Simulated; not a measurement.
# GeF6K2Na, a composed functional: a self-consistent calculation at fixed positions

Program: an electronic-structure code (development build), plane waves with its own PAW datasets. The cell is a known structure type with other elements put in, then strained and with its atoms displaced. It was generated, and needn't be a real material.

## Input

Lengths are in Å, energies in eV and positions fractional. Keys for the starting density, mixing and convergence are left out.

```yaml
crystal:
  lattice:
    - [0.135188, 4.175632, 4.197273]
    - [4.232851, 0.082091, 4.25037]
    - [4.284782, 4.280659, 0.030161]
  atoms:
    - { symbol: Ge, position: [0.992604, 0.031475, 0.997107] }
    - { symbol: F, position: [0.790011, 0.223925, 0.208645] }
    - { symbol: F, position: [0.226794, 0.773874, 0.217957] }
    - { symbol: F, position: [0.224023, 0.761187, 0.761423] }
    - { symbol: F, position: [0.764886, 0.229449, 0.777862] }
    - { symbol: F, position: [0.211493, 0.228048, 0.774971] }
    - { symbol: F, position: [0.75784, 0.764073, 0.252394] }
    - { symbol: K, position: [0.235507, 0.266651, 0.261856] }
    - { symbol: K, position: [0.755372, 0.75475, 0.751812] }
    - { symbol: Na, position: [0.503199, 0.504639, 0.489726] }
kpoints:
  mp_grid: { grid: [4, 4, 4], shift: [0.5, 0.0, 0.5] }
magnetization:
  spin_polarized: false
scf:
  occupations: { method: fermi_dirac }
  lower_state_search: "off"
hamiltonian:
  pseudopotentials: { kind: paw }
  xc: { exchange: r2scan, correlation: pbe }
basis:
  ecutwfc: 500
```

## Result

- Free energy: -13743.7374 eV per cell, -1374.3737 eV per atom (its zero depends on the PAW datasets)
- Energy extrapolated to zero smearing: -13743.6935 eV per cell
- Valence electrons: 83
- k-points at the start of the run: 32
- Spin: not polarised

Electrons near each atom are the smooth valence density's integral over a sphere (radii in Å: Ge 1.40, F 0.96, K 1.40, Na 1.40). The spheres may overlap, only waves up to 11 Å⁻¹ are summed, and the values aren't ionic charges.

| Atom | Electrons |
|---|---|
| Ge 1 | 14.65 |
| F 2 | 6.87 |
| F 3 | 6.77 |
| F 4 | 6.74 |
| F 5 | 6.78 |
| F 6 | 6.83 |
| F 7 | 6.74 |
| K 8 | 7.82 |
| K 9 | 7.81 |
| Na 10 | 8.46 |

Long-wave Fourier components of the smooth valence density, as its integral over the cell times exp(-iG·r), in electrons:

| h k l | d, Å | Re | Im |
|---|---|---|---|
| 1 1 1 | 4.939 | 9.43 | -1.14 |
| 0 0 1 | 4.893 | 8.89 | -0.09 |
| 0 1 0 | 4.812 | 7.84 | -1.62 |
| 1 0 0 | 4.731 | 10.7 | 0.77 |
| 1 1 0 | 4.208 | 18.6 | -2.73 |
| 0 1 1 | 4.188 | 18.8 | -2.69 |
| 1 0 1 | 4.184 | 18.8 | 1.51 |
| 1 1 2 | 3.028 | 16.2 | -4.86 |
| 1 2 1 | 2.998 | 15.4 | -6.60 |
| 0 1 -1 | 2.976 | 15.7 | -4.34 |
| 2 1 1 | 2.958 | 16.0 | -2.71 |
| 1 0 -1 | 2.939 | 16.1 | 0.00 |
| 1 -1 0 | 2.896 | 15.4 | 4.54 |
| 1 2 2 | 2.570 | 2.47 | -3.65 |

This state isn't known to be the ground state.
